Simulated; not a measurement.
# Tl4Ti2, PBEsol: a self-consistent calculation at fixed positions

Program: an electronic-structure code (development build), plane waves with its own PAW datasets. The cell is a known structure type with other elements put in, at an estimated volume. It was generated, and needn't be a real material.

## Input

Lengths are in Å, energies in eV and positions fractional. Keys for the starting density, mixing and convergence are left out.

```yaml
crystal:
  lattice:
    - [-3.320606, 3.320606, 2.900794]
    - [3.320606, -3.320606, 2.900794]
    - [3.320606, 3.320606, -2.900794]
  atoms:
    - { symbol: Tl, position: [0.65156, 0.15156, 0.80312] }
    - { symbol: Tl, position: [0.15156, 0.34844, 0.5] }
    - { symbol: Tl, position: [0.34844, 0.84844, 0.19688] }
    - { symbol: Tl, position: [0.84844, 0.65156, 0.5] }
    - { symbol: Ti, position: [0.25, 0.25, 0.0] }
    - { symbol: Ti, position: [0.75, 0.75, 0.0] }
kpoints:
  mp_grid: { grid: [4, 4, 4], shift: [0.5, 0.5, 0.5] }
magnetization:
  spin_polarized: false
scf:
  occupations: { method: fermi_dirac }
  lower_state_search: "off"
hamiltonian:
  pseudopotentials: { kind: paw }
  xc: pbesol
basis:
  ecutwfc: 420
```

## Result

- Free energy: -50129.0832 eV per cell, -8354.8472 eV per atom (its zero depends on the PAW datasets)
- Energy extrapolated to zero smearing: -50128.9381 eV per cell
- Valence electrons: 76
- k-points at the start of the run: 11
- Spin: not polarised

Electrons near each atom are the smooth valence density's integral over a sphere (radii in Å: Tl 1.40, Ti 1.40). The spheres may overlap, only waves up to 11 Å⁻¹ are summed, and the values aren't ionic charges.

| Atom | Electrons |
|---|---|
| Tl 1 | 11.45 |
| Tl 2 | 11.45 |
| Tl 3 | 11.45 |
| Tl 4 | 11.45 |
| Ti 5 | 10.87 |
| Ti 6 | 10.87 |

Long-wave Fourier components of the smooth valence density, as its integral over the cell times exp(-iG·r), in electrons:

| h k l | d, Å | Re | Im |
|---|---|---|---|
| 1 -1 0 | 4.696 | 5.96 | 0.00 |
| 0 0 1 | 4.696 | 5.96 | 0.00 |
| 1 -1 -1 | 3.321 | 5.72 | 0.00 |
| 1 -1 1 | 3.321 | 5.72 | 0.00 |
| 1 1 -1 | 2.901 | 12.7 | 0.00 |
| 0 1 1 | 2.644 | 18.2 | 0.00 |
| 0 1 -2 | 2.644 | -18.2 | 0.00 |
| 1 0 1 | 2.644 | -18.2 | 0.00 |
| 1 0 -2 | 2.644 | 18.2 | 0.00 |
| 1 -2 0 | 2.644 | -18.2 | 0.00 |
| 1 -2 1 | 2.644 | 18.2 | 0.00 |
| 2 -1 0 | 2.644 | 18.2 | 0.00 |
| 2 -1 -1 | 2.644 | -18.2 | 0.00 |
| 0 2 -1 | 2.468 | -19.2 | 0.00 |

This state isn't known to be the ground state.
